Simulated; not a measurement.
# Sr2PdO3, r2SCAN: a self-consistent calculation at fixed positions

Program: an electronic-structure code (development build), plane waves with its own PAW datasets. The cell is a known structure type with other elements put in, then strained and with its atoms displaced. It was generated, and needn't be a real material.

## Input

Lengths are in Å, energies in eV and positions fractional. Keys for the starting density, mixing and convergence are left out.

```yaml
crystal:
  lattice:
    - [0.01393, 0.021328, 3.567516]
    - [0.028287, -3.801674, -0.022684]
    - [6.248444, 1.843947, -1.748206]
  atoms:
    - { symbol: Sr, position: [0.357041, 0.36111, 0.716746] }
    - { symbol: Sr, position: [0.628957, 0.644028, 0.311924] }
    - { symbol: Pd, position: [0.00211, 0.007149, 0.009282] }
    - { symbol: O, position: [0.981772, 0.454992, 0.998417] }
    - { symbol: O, position: [0.164638, 0.139331, 0.303786] }
    - { symbol: O, position: [0.814426, 0.848156, 0.701534] }
kpoints:
  mp_grid: { grid: [5, 5, 3], shift: [0.5, 0.0, 0.5] }
magnetization:
  spin_polarized: false
scf:
  occupations: { method: cold, width: 0.0222 }
  lower_state_search: "off"
hamiltonian:
  pseudopotentials: { kind: paw }
  xc: r2scan
basis:
  ecutwfc: 500
```

## Result

- Free energy: -15806.1229 eV per cell, -2634.3538 eV per atom (its zero depends on the PAW datasets)
- Energy extrapolated to zero smearing: -15806.1229 eV per cell
- Valence electrons: 56
- k-points at the start of the run: 38
- Spin: not polarised

Electrons near each atom are the smooth valence density's integral over a sphere (radii in Å: Sr 1.40, Pd 1.40, O 0.95). The spheres may overlap, only waves up to 11 Å⁻¹ are summed, and the values aren't ionic charges.

| Atom | Electrons |
|---|---|
| Sr 1 | 8.17 |
| Sr 2 | 8.16 |
| Pd 3 | 18.58 |
| O 4 | 5.93 |
| O 5 | 5.79 |
| O 6 | 5.75 |

Long-wave Fourier components of the smooth valence density, as the integral over the cell of the density times exp(-iG·r), in electrons:

| h k l | d, Å | Re | Im |
|---|---|---|---|
| 0 0 1 | 6.269 | 13.4 | -0.37 |
| 0 1 0 | 3.653 | 7.31 | -1.62 |
| 0 1 -1 | 3.623 | 7.63 | -1.31 |
| 1 0 0 | 3.438 | 14.8 | 0.38 |
| 1 0 -1 | 3.424 | 18.7 | 0.87 |
| 0 0 2 | 3.134 | 1.00 | 0.41 |
| 0 1 1 | 2.833 | 6.55 | -3.45 |
| 0 1 -2 | 2.791 | 6.46 | 0.41 |
| 1 0 1 | 2.724 | 13.8 | -1.00 |
| 1 0 -2 | 2.703 | 14.7 | 2.46 |
| 1 -1 0 | 2.617 | 22.0 | 1.67 |
| 1 1 -1 | 2.586 | 21.9 | 0.34 |
| 1 -1 -1 | 2.419 | 2.27 | 1.12 |
| 1 -1 1 | 2.411 | 0.04 | 0.34 |

This state isn't known to be the ground state.
